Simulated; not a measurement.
# Si2Cu2Gd2, a composed functional: a self-consistent calculation at fixed positions

Program: an electronic-structure code (development build), plane waves with its own PAW datasets. The cell is a known structure type with other elements put in, at an estimated volume. It was generated, and needn't be a real material.

## Input

Lengths are in Å, energies in eV and positions fractional. Keys for the starting density, mixing and convergence are left out.

```yaml
crystal:
  lattice:
    - [4.2079802, 0.0, 0.0]
    - [-2.1039906, 3.64421833, 0.0]
    - [0.0, 0.0, 7.88174101]
  atoms:
    - { symbol: Si, position: [0.3333, 0.6667, 0.75] }
    - { symbol: Si, position: [0.6666, 0.3333, 0.25] }
    - { symbol: Cu, position: [0.3333, 0.6667, 0.25], spin: 1.0 }
    - { symbol: Cu, position: [0.6666, 0.3333, 0.75], spin: 1.0 }
    - { symbol: Gd, position: [0.0, 0.0, 0.0], spin: 7.0 }
    - { symbol: Gd, position: [0.0, 0.0, 0.5], spin: 7.0 }
kpoints:
  mp_grid: { grid: [3, 3, 1], shift: [0, 0, 0] }
magnetization:
  spin_polarized: true
scf:
  occupations: { method: fermi_dirac }
hamiltonian:
  pseudopotentials: { kind: paw }
  xc:
    exchange: pbe
    correlation: pbe
    exx: { coeff: 0.159, omega: 0.263 }
basis:
  ecutwfc: 420
```

## Result

The hybrid ran on the mesh above. Its free energy and density were then corrected to a 5×5×3 mesh, by adding the change that a PBE run showed between the two meshes.

- Free energy: -33193.0573 eV per cell, -5532.1762 eV per atom (its zero depends on the PAW datasets)
- Valence electrons: 82
- k-points at the start of the run: 4
- Spin: collinear
- Total spin moment of the cell: about 14.4 μB

Electrons near each atom are the smooth valence density's integral over a sphere (radii in Å: Si 1.40, Cu 1.40, Gd 1.40). The spheres may overlap, only waves up to 11 Å⁻¹ are summed, and the values aren't ionic charges. The spin moments are the program's own, from other spheres that don't overlap.

| Atom | Electrons | Spin moment, μB |
|---|---|---|
| Si 1 | 3.42 | -0.04 |
| Si 2 | 3.42 | -0.04 |
| Cu 3 | 18.73 | 0.03 |
| Cu 4 | 18.73 | 0.03 |
| Gd 5 | 15.64 | 7.15 |
| Gd 6 | 15.64 | 7.15 |

Long-wave Fourier components of the smooth valence density, as its integral over the cell times exp(-iG·r), in electrons:

| h k l | d, Å | Re | Im |
|---|---|---|---|
| 0 0 2 | 3.941 | -11.1 | 0.00 |
| 0 1 0 | 3.644 | 6.50 | 0.00 |
| 1 0 0 | 3.644 | 6.49 | -0.01 |
| 1 -1 0 | 3.644 | 6.49 | -0.01 |
| 0 1 1 | 3.308 | 23.9 | 0.00 |
| 0 1 -1 | 3.308 | -23.9 | 0.00 |
| 1 0 1 | 3.308 | -23.9 | -0.01 |
| 1 0 -1 | 3.308 | 23.9 | 0.01 |
| 1 -1 1 | 3.308 | 23.9 | 0.01 |
| 1 -1 -1 | 3.308 | -23.9 | -0.01 |
| 0 1 2 | 2.676 | 33.1 | 0.00 |
| 0 1 -2 | 2.676 | 33.1 | 0.00 |
| 1 0 2 | 2.676 | 33.1 | 0.00 |
| 1 0 -2 | 2.676 | 33.1 | 0.00 |

This state isn't known to be the ground state.
